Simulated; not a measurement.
# O8P2BiIn, PBE: a self-consistent calculation at fixed positions

Program: an electronic-structure code (development build), plane waves with its own PAW datasets. The cell is a crystal's, with a point defect. It was generated, and needn't be a real material.

## Input

Lengths are in Å, energies in eV and positions fractional. Keys for the starting density, mixing and convergence are left out.

```yaml
crystal:
  lattice:
    - [2.751723, 4.083166, -0.043611]
    - [2.642213, -4.009127, -0.004025]
    - [0.06073, 0.034121, -6.904665]
  atoms:
    - { symbol: O, position: [0.692571, 0.764951, 0.751968] }
    - { symbol: O, position: [0.27584, 0.230071, 0.252259] }
    - { symbol: O, position: [0.792797, 0.738632, 0.249331] }
    - { symbol: O, position: [0.219563, 0.278712, 0.7454] }
    - { symbol: P, position: [0.382473, 0.643865, 0.742791] }
    - { symbol: P, position: [0.637858, 0.385989, 0.233563] }
    - { symbol: Bi, position: [0.032802, 0.046856, 0.000427] }
    - { symbol: In, position: [0.969155, 0.971028, 0.502502] }
    - { symbol: O, position: [0.245878, 0.766021, 0.948051] }
    - { symbol: O, position: [0.754416, 0.257361, 0.436196] }
    - { symbol: O, position: [0.74752, 0.25149, 0.043045] }
    - { symbol: O, position: [0.248146, 0.741608, 0.575102] }
kpoints:
  mp_grid: { grid: [4, 4, 3], shift: [0.5, 0.5, 0.0] }
magnetization:
  spin_polarized: false
scf:
  occupations: { method: fermi_dirac }
  lower_state_search: "off"
hamiltonian:
  pseudopotentials: { kind: paw }
  xc: pbe
basis:
  ecutwfc: 420
```

## Result

- Free energy: -24043.5513 eV per cell, -2003.6293 eV per atom (its zero depends on the PAW datasets)
- Energy extrapolated to zero smearing: -24043.5513 eV per cell
- Valence electrons: 86
- k-points at the start of the run: 24
- Spin: not polarised

Electrons near each atom are the smooth valence density's integral over a sphere (radii in Å: O 0.95, P 1.39, Bi 1.40, In 1.40). The spheres may overlap, only waves up to 11 Å⁻¹ are summed, and the values aren't ionic charges.

| Atom | Electrons |
|---|---|
| O 1 | 6.06 |
| O 2 | 5.84 |
| O 3 | 5.91 |
| O 4 | 5.89 |
| P 5 | 9.42 |
| P 6 | 7.81 |
| Bi 7 | 13.21 |
| In 8 | 11.54 |
| O 9 | 5.79 |
| O 10 | 5.73 |
| O 11 | 5.85 |
| O 12 | 5.94 |

Long-wave Fourier components of the smooth valence density, as its integral over the cell times exp(-iG·r), in electrons:

| h k l | d, Å | Re | Im |
|---|---|---|---|
| 0 0 1 | 6.904 | 2.17 | 0.86 |
| 1 0 0 | 4.544 | 16.1 | -0.52 |
| 0 1 0 | 4.431 | 15.6 | -0.89 |
| 1 -1 0 | 4.045 | 17.1 | 1.30 |
| 1 0 1 | 3.831 | 11.3 | -4.65 |
| 1 0 -1 | 3.761 | -10.0 | -1.75 |
| 0 1 1 | 3.745 | -9.14 | -4.33 |
| 0 1 -1 | 3.714 | 11.8 | -3.95 |
| 1 -1 1 | 3.505 | -10.7 | -1.33 |
| 1 -1 -1 | 3.476 | 10.7 | 0.47 |
| 0 0 2 | 3.452 | 8.27 | -0.93 |
| 1 0 2 | 2.776 | 14.3 | 0.85 |
| 0 1 2 | 2.735 | 17.0 | -1.44 |
| 1 0 -2 | 2.723 | 17.5 | 0.72 |

This state isn't known to be the ground state.
